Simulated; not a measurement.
# Cu4Si2Zr3, a composed functional: a self-consistent calculation at fixed positions

Program: an electronic-structure code (development build), plane waves with its own PAW datasets. The cell is strained, with displaced atoms. It was generated, and needn't be a real material.

## Input

Lengths are in Å, energies in eV and positions fractional. Keys for the starting density, mixing and convergence are left out.

```yaml
crystal:
  lattice:
    - [3.156196, 5.501991, -0.019246]
    - [-3.157533, 5.502763, -0.023647]
    - [0.002749, -0.015468, 3.944804]
  atoms:
    - { symbol: Cu, position: [0.980483, 0.988753, 0.550557] }
    - { symbol: Cu, position: [0.262945, 0.744067, 0.003775] }
    - { symbol: Cu, position: [0.730117, 0.970343, 0.962055] }
    - { symbol: Cu, position: [0.96993, 0.290095, 0.019515] }
    - { symbol: Si, position: [0.340808, 0.314655, 0.012313] }
    - { symbol: Si, position: [0.665021, 0.629037, 0.993455] }
    - { symbol: Zr, position: [0.548839, 0.45307, 0.539864] }
    - { symbol: Zr, position: [0.382246, 0.002923, 0.500823] }
    - { symbol: Zr, position: [0.976004, 0.609667, 0.471858] }
kpoints:
  mp_grid: { grid: [4, 4, 5], shift: [0.0, 0.0, 0.0] }
magnetization:
  spin_polarized: false
scf:
  occupations: { method: fermi_dirac, width: 0.1253 }
  lower_state_search: "off"
hamiltonian:
  pseudopotentials: { kind: paw }
  xc: { exchange: { slater: 0.88, rpbe: 0.12 }, correlation: lyp }
basis:
  ecutwfc: 420
```

## Result

- Free energy: -39503.2080 eV per cell, -4389.2453 eV per atom (its zero depends on the PAW datasets)
- Energy extrapolated to zero smearing: -39503.1146 eV per cell
- Valence electrons: 120
- k-points at the start of the run: 42
- Spin: not polarised

Electrons near each atom are the smooth valence density's integral over a sphere (radii in Å: Cu 1.40, Si 1.40, Zr 1.40). The spheres may overlap, only waves up to 11 Å⁻¹ are summed, and the values aren't ionic charges.

| Atom | Electrons |
|---|---|
| Cu 1 | 18.83 |
| Cu 2 | 18.93 |
| Cu 3 | 18.86 |
| Cu 4 | 18.97 |
| Si 5 | 3.71 |
| Si 6 | 4.26 |
| Zr 7 | 10.29 |
| Zr 8 | 10.11 |
| Zr 9 | 10.18 |

Long-wave Fourier components of the smooth valence density, as its integral over the cell times exp(-iG·r), in electrons:

| h k l | d, Å | Re | Im |
|---|---|---|---|
| 1 1 0 | 5.502 | 20.0 | -0.13 |
| 0 1 0 | 5.477 | 19.5 | 7.55 |
| 1 0 0 | 5.476 | 21.2 | 3.30 |
| 0 0 1 | 3.945 | 13.5 | 7.05 |
| 1 1 -1 | 3.218 | 3.84 | -9.41 |
| 0 1 -1 | 3.209 | 0.18 | -8.08 |
| 1 0 -1 | 3.205 | 4.99 | 2.33 |
| 1 0 1 | 3.197 | -4.08 | 1.88 |
| 1 1 1 | 3.194 | -6.88 | 2.36 |
| 0 1 1 | 3.193 | -2.62 | 7.91 |
| 1 2 0 | 3.172 | -13.1 | 25.8 |
| 2 1 0 | 3.171 | -7.86 | -20.4 |
| 1 -1 0 | 3.157 | -6.36 | 17.9 |
| 2 2 0 | 2.751 | 9.03 | -2.27 |

This state isn't known to be the ground state.
